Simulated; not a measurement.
# Pt4Pb8, PBE: a self-consistent calculation at fixed positions

Program: an electronic-structure code (development build), plane waves with its own PAW datasets. The cell is a known structure type with other elements put in, then strained and with its atoms displaced. It was generated, and needn't be a real material.

## Input

Lengths are in Å, energies in eV and positions fractional. Keys for the starting density, mixing and convergence are left out.

```yaml
crystal:
  lattice:
    - [6.554669, -0.015289, -0.024079]
    - [-0.015289, 6.5941, -0.019766]
    - [-0.024079, -0.019766, 6.57127]
  atoms:
    - { symbol: Pt, position: [0.042945, 0.994685, 0.033879] }
    - { symbol: Pt, position: [0.531548, 0.018834, 0.481576] }
    - { symbol: Pt, position: [0.521053, 0.505546, 0.983606] }
    - { symbol: Pt, position: [0.016774, 0.508823, 0.513761] }
    - { symbol: Pb, position: [0.341881, 0.350852, 0.372888] }
    - { symbol: Pb, position: [0.099177, 0.632173, 0.895358] }
    - { symbol: Pb, position: [0.945726, 0.109614, 0.64459] }
    - { symbol: Pb, position: [0.598864, 0.865245, 0.129926] }
    - { symbol: Pb, position: [0.595761, 0.567458, 0.603404] }
    - { symbol: Pb, position: [0.900001, 0.3903, 0.138289] }
    - { symbol: Pb, position: [0.109113, 0.883744, 0.364512] }
    - { symbol: Pb, position: [0.366728, 0.133403, 0.851601] }
kpoints:
  mp_grid: { grid: [3, 3, 3], shift: [0.0, 0.0, 0.5] }
magnetization:
  spin_polarized: false
scf:
  occupations: { method: fermi_dirac }
  lower_state_search: "off"
hamiltonian:
  pseudopotentials: { kind: paw }
  xc: pbe
basis:
  ecutwfc: 420
```

## Result

- Free energy: -145339.5848 eV per cell, -12111.6321 eV per atom (its zero depends on the PAW datasets)
- Energy extrapolated to zero smearing: -145339.4882 eV per cell
- Valence electrons: 184
- k-points at the start of the run: 14
- Spin: not polarised

Electrons near each atom are the smooth valence density's integral over a sphere (radii in Å: Pt 1.40, Pb 1.40). The spheres may overlap, only waves up to 11 Å⁻¹ are summed, and the values aren't ionic charges.

| Atom | Electrons |
|---|---|
| Pt 1 | 17.38 |
| Pt 2 | 17.07 |
| Pt 3 | 17.12 |
| Pt 4 | 17.19 |
| Pb 5 | 12.28 |
| Pb 6 | 12.26 |
| Pb 7 | 12.21 |
| Pb 8 | 12.17 |
| Pb 9 | 12.16 |
| Pb 10 | 12.21 |
| Pb 11 | 12.43 |
| Pb 12 | 12.19 |

Long-wave Fourier components of the smooth valence density, as its integral over the cell times exp(-iG·r), in electrons:

| h k l | d, Å | Re | Im |
|---|---|---|---|
| 0 1 0 | 6.594 | -1.29 | -2.98 |
| 0 0 1 | 6.571 | -0.89 | -4.05 |
| 1 0 0 | 6.554 | 5.60 | -9.39 |
| 0 1 -1 | 4.669 | -3.99 | 12.2 |
| 1 -1 0 | 4.660 | 6.35 | -7.99 |
| 1 0 -1 | 4.658 | -0.20 | 0.79 |
| 0 1 1 | 4.641 | 3.51 | 0.48 |
| 1 1 0 | 4.638 | -2.14 | -3.26 |
| 1 0 1 | 4.624 | 1.68 | -2.57 |
| 1 1 -1 | 3.806 | 23.8 | -13.6 |
| 1 -1 -1 | 3.803 | 17.2 | -8.62 |
| 1 -1 1 | 3.799 | 23.7 | -1.38 |
| 1 1 1 | 3.772 | 23.1 | -4.94 |
| 0 2 0 | 3.297 | 51.3 | -2.47 |

This state isn't known to be the ground state.
